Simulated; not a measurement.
# SrCl2, PBE: a self-consistent calculation at fixed positions

Program: an electronic-structure code (development build), plane waves with its own PAW datasets. The cell matches entry 1541509 of the Crystallography Open Database, at 1.017 times its volume per atom.

## Input

Lengths are in Å, energies in eV and positions fractional. Keys for the starting density, mixing and convergence are left out.

```yaml
crystal:
  lattice:
    - [0.0, 3.50549592, 3.50549592]
    - [3.50549592, 0.0, 3.50549592]
    - [3.50549592, 3.50549592, 0.0]
  atoms:
    - { symbol: Sr, position: [0.0, 0.0, 0.0] }
    - { symbol: Cl, position: [0.25, 0.25, 0.25] }
    - { symbol: Cl, position: [0.75, 0.75, 0.75] }
kpoints:
  mp_grid: { grid: [5, 5, 5], shift: [0.0, 0.0, 0.0] }
magnetization:
  spin_polarized: false
scf:
  occupations: { method: fermi_dirac, width: 0.0767 }
  lower_state_search: "off"
hamiltonian:
  pseudopotentials: { kind: paw }
  xc: pbe
basis:
  ecutwfc: 420
```

## Result

- Free energy: -5710.7304 eV per cell, -1903.5768 eV per atom (its zero depends on the PAW datasets)
- Energy extrapolated to zero smearing: -5710.7304 eV per cell
- Valence electrons: 24
- k-points at the start of the run: 10
- Spin: not polarised

Electrons near each atom are the smooth valence density's integral over a sphere (radii in Å: Sr 1.40, Cl 1.28). The spheres may overlap, only waves up to 11 Å⁻¹ are summed, and the values aren't ionic charges.

| Atom | Electrons |
|---|---|
| Sr 1 | 7.96 |
| Cl 2 | 6.26 |
| Cl 3 | 6.26 |

Long-wave Fourier components of the smooth valence density, as its integral over the cell times exp(-iG·r), in electrons:

| h k l | d, Å | Re | Im |
|---|---|---|---|
| 0 0 1 | 4.048 | 6.13 | 0.00 |
| 0 1 0 | 4.048 | 6.13 | 0.00 |
| 1 0 0 | 4.048 | 6.13 | 0.00 |
| 1 1 1 | 4.048 | 6.13 | 0.00 |
| 0 1 1 | 3.506 | -3.21 | 0.00 |
| 1 0 1 | 3.506 | -3.21 | 0.00 |
| 1 1 0 | 3.506 | -3.21 | 0.00 |
| 0 1 -1 | 2.479 | 8.64 | 0.00 |
| 1 0 -1 | 2.479 | 8.64 | 0.00 |
| 1 1 2 | 2.479 | 8.64 | 0.00 |
| 1 2 1 | 2.479 | 8.64 | 0.00 |
| 1 -1 0 | 2.479 | 8.64 | 0.00 |
| 2 1 1 | 2.479 | 8.64 | 0.00 |
| 0 1 2 | 2.114 | 2.64 | 0.00 |

This state isn't known to be the ground state.
